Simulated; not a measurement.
# Pd4Ga4, a composed functional: a self-consistent calculation at fixed positions

Program: an electronic-structure code (development build), plane waves with its own PAW datasets. The cell is strained, with displaced atoms. It was generated, and needn't be a real material.

## Input

Lengths are in Å, energies in eV and positions fractional. Keys for the starting density, mixing and convergence are left out.

```yaml
crystal:
  lattice:
    - [4.863703, 0.034179, -0.042303]
    - [0.034179, 4.863145, 0.037627]
    - [-0.042303, 0.037627, 4.80906]
  atoms:
    - { symbol: Pd, position: [0.368827, 0.331874, 0.390243] }
    - { symbol: Pd, position: [0.096529, 0.587765, 0.941362] }
    - { symbol: Pd, position: [0.888529, 0.097306, 0.667724] }
    - { symbol: Pd, position: [0.59602, 0.900735, 0.085051] }
    - { symbol: Ga, position: [0.07496, 0.085443, 0.116275] }
    - { symbol: Ga, position: [0.406087, 0.924412, 0.62795] }
    - { symbol: Ga, position: [0.5664, 0.380866, 0.906159] }
    - { symbol: Ga, position: [0.925293, 0.604995, 0.447682] }
kpoints:
  mp_grid: { grid: [2, 2, 2], shift: [0, 0, 0] }
magnetization:
  spin_polarized: false
scf:
  occupations: { method: methfessel_paxton, width: 0.141 }
hamiltonian:
  pseudopotentials: { kind: paw }
  xc:
    exchange: pbe
    correlation: pbe
    exx: [{ coeff: 0.21, omega: 0.726 }, { coeff: 0.052 }]
basis:
  ecutwfc: 420
```

## Result

The hybrid ran on the mesh above. Its free energy and density were then corrected to a 4×4×4 mesh, by adding the change that a PBE run showed between the two meshes.

- Free energy: -43036.5790 eV per cell, -5379.5724 eV per atom (its zero depends on the PAW datasets)
- Valence electrons: 124
- k-points at the start of the run: 8
- Spin: not polarised

Electrons near each atom are the smooth valence density's integral over a sphere (radii in Å: Pd 1.40, Ga 1.40). The spheres may overlap, only waves up to 11 Å⁻¹ are summed, and the values aren't ionic charges.

| Atom | Electrons |
|---|---|
| Pd 1 | 17.72 |
| Pd 2 | 17.61 |
| Pd 3 | 17.70 |
| Pd 4 | 17.64 |
| Ga 5 | 12.56 |
| Ga 6 | 12.47 |
| Ga 7 | 12.40 |
| Ga 8 | 12.16 |

Long-wave Fourier components of the smooth valence density, as the integral over the cell of the density times exp(-iG·r), in electrons:

| h k l | d, Å | Re | Im |
|---|---|---|---|
| 1 0 0 | 4.863 | 1.68 | -3.09 |
| 0 1 0 | 4.862 | 6.85 | -6.45 |
| 0 0 1 | 4.808 | 7.28 | 4.41 |
| 1 1 0 | 3.463 | -9.11 | 13.3 |
| 1 0 -1 | 3.450 | 5.80 | -1.78 |
| 0 1 1 | 3.446 | -0.22 | 10.3 |
| 1 -1 0 | 3.414 | -1.66 | 4.07 |
| 0 1 -1 | 3.392 | 0.26 | 3.98 |
| 1 0 1 | 3.389 | -7.55 | 6.11 |
| 1 -1 -1 | 2.815 | -1.43 | 23.6 |
| 1 1 -1 | 2.812 | 3.38 | -15.7 |
| 1 1 1 | 2.808 | 6.60 | 18.2 |
| 1 -1 1 | 2.753 | -6.83 | -7.14 |
| 2 0 0 | 2.431 | 25.4 | 2.50 |

This state isn't known to be the ground state.
